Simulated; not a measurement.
# KIn3Se8Ga2, PBE: a self-consistent calculation at fixed positions

Program: an electronic-structure code (development build), plane waves with its own PAW datasets. The cell is a crystal's, with a point defect. It was generated, and needn't be a real material.

## Input

Lengths are in Å, energies in eV and positions fractional. Keys for the starting density, mixing and convergence are left out.

```yaml
crystal:
  lattice:
    - [3.872619, 7.224445, 0.131249]
    - [-3.994053, 7.294555, 0.223546]
    - [-0.074327, 0.164959, 6.829868]
  atoms:
    - { symbol: K, position: [0.001699, 0.997413, 0.512387] }
    - { symbol: In, position: [0.509281, 0.50166, 0.015022] }
    - { symbol: Se, position: [0.988413, 0.513328, 0.000641] }
    - { symbol: In, position: [0.497791, 0.98551, 0.00799] }
    - { symbol: Ga, position: [0.670537, 0.662165, 0.591468] }
    - { symbol: Ga, position: [0.343217, 0.315682, 0.405322] }
    - { symbol: Se, position: [0.682677, 0.672657, 0.236516] }
    - { symbol: In, position: [0.323158, 0.321099, 0.743399] }
    - { symbol: Se, position: [0.813531, 0.342817, 0.741919] }
    - { symbol: Se, position: [0.820255, 0.808783, 0.75005] }
    - { symbol: Se, position: [0.34513, 0.844225, 0.765304] }
    - { symbol: Se, position: [0.166648, 0.632693, 0.240834] }
    - { symbol: Se, position: [0.637759, 0.186545, 0.244291] }
    - { symbol: Se, position: [0.189988, 0.17055, 0.257905] }
kpoints:
  mp_grid: { grid: [3, 3, 3], shift: [0.0, 0.5, 0.0] }
magnetization:
  spin_polarized: false
scf:
  occupations: { method: fermi_dirac }
  lower_state_search: "off"
hamiltonian:
  pseudopotentials: { kind: paw }
  xc: pbe
basis:
  ecutwfc: 420
```

## Result

- Free energy: -69653.9231 eV per cell, -4975.2802 eV per atom (its zero depends on the PAW datasets)
- Energy extrapolated to zero smearing: -69653.8354 eV per cell
- Valence electrons: 202
- k-points at the start of the run: 14
- Spin: not polarised

Electrons near each atom are the smooth valence density's integral over a sphere (radii in Å: K 1.40, In 1.40, Se 1.40, Ga 1.40). The spheres may overlap, only waves up to 11 Å⁻¹ are summed, and the values aren't ionic charges.

| Atom | Electrons |
|---|---|
| K 1 | 7.93 |
| In 2 | 11.29 |
| Se 3 | 14.75 |
| In 4 | 11.42 |
| Ga 5 | 12.09 |
| Ga 6 | 12.44 |
| Se 7 | 15.05 |
| In 8 | 11.49 |
| Se 9 | 14.95 |
| Se 10 | 14.99 |
| Se 11 | 14.98 |
| Se 12 | 14.93 |
| Se 13 | 15.10 |
| Se 14 | 14.98 |

Long-wave Fourier components of the smooth valence density, as its integral over the cell times exp(-iG·r), in electrons:

| h k l | d, Å | Re | Im |
|---|---|---|---|
| 1 1 0 | 7.252 | -30.2 | -4.10 |
| 0 1 0 | 6.962 | -21.3 | 2.36 |
| 1 0 0 | 6.866 | -16.8 | 4.60 |
| 0 0 1 | 6.822 | 11.9 | -4.64 |
| 1 1 1 | 5.093 | 9.94 | 2.71 |
| 0 1 1 | 4.980 | -28.4 | 11.0 |
| 1 1 -1 | 4.854 | -30.6 | -5.67 |
| 1 0 1 | 4.848 | -22.2 | 5.03 |
| 1 0 -1 | 4.831 | 10.7 | -3.00 |
| 0 1 -1 | 4.772 | 4.87 | 1.70 |
| 1 2 0 | 4.149 | 19.4 | -11.7 |
| 2 1 0 | 4.089 | 11.9 | 4.92 |
| 1 -1 0 | 3.932 | 11.6 | -10.9 |
| 1 2 1 | 3.632 | -24.3 | -7.22 |

This state isn't known to be the ground state.
